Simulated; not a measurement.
# TiC, r2SCAN: a self-consistent calculation at fixed positions

Program: an electronic-structure code (development build), plane waves with its own PAW datasets. The cell is strained, with displaced atoms. It was generated, and needn't be a real material.

## Input

Lengths are in Å, energies in eV and positions fractional. Keys for the starting density, mixing and convergence are left out.

```yaml
crystal:
  lattice:
    - [-0.046577, 2.234257, 2.241127]
    - [2.230398, -0.019985, 2.214535]
    - [2.182305, 2.159573, 0.028107]
  atoms:
    - { symbol: Ti, position: [0.506238, 0.552042, 0.479993] }
    - { symbol: C, position: [0.947818, 0.994625, 0.073871] }
kpoints:
  mp_grid: { grid: [7, 7, 7], shift: [0.0, 0.0, 0.0] }
magnetization:
  spin_polarized: false
scf:
  occupations: { method: tetrahedron }
  lower_state_search: "off"
hamiltonian:
  pseudopotentials: { kind: paw }
  xc: r2scan
basis:
  ecutwfc: 500
```

## Result

- Free energy: -2757.6563 eV per cell, -1378.8281 eV per atom (its zero depends on the PAW datasets)
- Valence electrons: 16
- k-points at the start of the run: 172
- Spin: not polarised

Electrons near each atom are the smooth valence density's integral over a sphere (radii in Å: Ti 1.40, C 1.06). The spheres may overlap, only waves up to 11 Å⁻¹ are summed, and the values aren't ionic charges.

| Atom | Electrons |
|---|---|
| Ti 1 | 11.35 |
| C 2 | 3.91 |

Long-wave Fourier components of the smooth valence density, as its integral over the cell times exp(-iG·r), in electrons:

| h k l | d, Å | Re | Im |
|---|---|---|---|
| 1 0 0 | 2.616 | -4.48 | 0.94 |
| 0 1 0 | 2.575 | -3.99 | 2.13 |
| 1 1 1 | 2.544 | -4.12 | 1.30 |
| 0 0 1 | 2.501 | -4.40 | -1.68 |
| 0 1 1 | 2.228 | 6.79 | -1.77 |
| 1 1 0 | 2.213 | 6.44 | -1.33 |
| 1 0 1 | 2.205 | 6.90 | 0.24 |
| 1 -1 0 | 1.602 | 3.79 | 1.13 |
| 2 1 1 | 1.582 | 3.66 | -0.77 |
| 1 2 1 | 1.571 | 3.25 | -1.76 |
| 1 0 -1 | 1.569 | 3.56 | -0.14 |
| 0 1 -1 | 1.543 | 3.24 | -1.12 |
| 1 1 2 | 1.535 | 3.51 | -0.62 |
| 1 -1 -1 | 1.360 | -2.21 | -0.21 |

This state isn't known to be the ground state.
